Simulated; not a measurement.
# Pb2Pr2Rb2Se6, revPBE: a self-consistent calculation at fixed positions

Program: an electronic-structure code (development build), plane waves with its own PAW datasets. The cell is a known structure type with other elements put in, at an estimated volume. It was generated, and needn't be a real material.

## Input

Lengths are in Å, energies in eV and positions fractional. Keys for the starting density, mixing and convergence are left out.

```yaml
crystal:
  lattice:
    - [4.421406, 0.0, 0.0]
    - [2.210703, -8.020409, 0.0]
    - [0.0, 0.0, -11.458703]
  atoms:
    - { symbol: Pb, position: [0.45597, 0.08806, 0.75] }
    - { symbol: Pb, position: [0.54403, 0.91194, 0.25] }
    - { symbol: Pr, position: [0.0, 0.0, 0.0] }
    - { symbol: Pr, position: [0.0, 0.0, 0.5] }
    - { symbol: Rb, position: [0.74318, 0.51364, 0.75] }
    - { symbol: Rb, position: [0.25682, 0.48636, 0.25] }
    - { symbol: Se, position: [0.37525, 0.2495, 0.95087] }
    - { symbol: Se, position: [0.62475, 0.7505, 0.45087] }
    - { symbol: Se, position: [0.62475, 0.7505, 0.04913] }
    - { symbol: Se, position: [0.37525, 0.2495, 0.54913] }
    - { symbol: Se, position: [0.0619, 0.8762, 0.75] }
    - { symbol: Se, position: [0.9381, 0.1238, 0.25] }
kpoints:
  mp_grid: { grid: [4, 3, 2], shift: [0.5, 0.5, 0.5] }
magnetization:
  spin_polarized: false
scf:
  occupations: { method: fermi_dirac }
  lower_state_search: "off"
hamiltonian:
  pseudopotentials: { kind: paw }
  xc: revpbe
basis:
  ecutwfc: 420
```

## Result

- Free energy: -77113.8105 eV per cell, -6426.1509 eV per atom (its zero depends on the PAW datasets)
- Energy extrapolated to zero smearing: -77113.2387 eV per cell
- Valence electrons: 168
- k-points at the start of the run: 6
- Spin: not polarised

Electrons near each atom are the smooth valence density's integral over a sphere (radii in Å: Pb 1.40, Pr 1.40, Rb 1.40, Se 1.40). The spheres may overlap, only waves up to 11 Å⁻¹ are summed, and the values aren't ionic charges.

| Atom | Electrons |
|---|---|
| Pb 1 | 12.17 |
| Pb 2 | 12.17 |
| Pr 3 | 10.38 |
| Pr 4 | 10.38 |
| Rb 5 | 7.44 |
| Rb 6 | 7.44 |
| Se 7 | 15.08 |
| Se 8 | 15.08 |
| Se 9 | 15.08 |
| Se 10 | 15.08 |
| Se 11 | 15.11 |
| Se 12 | 15.11 |

Long-wave Fourier components of the smooth valence density, as its integral over the cell times exp(-iG·r), in electrons:

| h k l | d, Å | Re | Im |
|---|---|---|---|
| 0 1 0 | 8.020 | 50.0 | 0.00 |
| 0 1 1 | 6.571 | 8.52 | 0.00 |
| 0 1 -1 | 6.571 | -8.52 | 0.00 |
| 0 0 2 | 5.729 | 1.41 | 0.00 |
| 0 1 2 | 4.662 | -7.15 | 0.00 |
| 0 1 -2 | 4.662 | -7.15 | 0.00 |
| 1 0 0 | 4.263 | -16.3 | 0.00 |
| 1 1 0 | 4.263 | -16.3 | 0.00 |
| 0 2 0 | 4.010 | -15.7 | 0.00 |
| 1 0 1 | 3.995 | 14.7 | 0.00 |
| 1 0 -1 | 3.995 | -14.7 | 0.00 |
| 1 1 1 | 3.995 | -14.7 | 0.00 |
| 1 1 -1 | 3.995 | 14.7 | 0.00 |
| 0 2 1 | 3.785 | -6.67 | 0.00 |

This state isn't known to be the ground state.
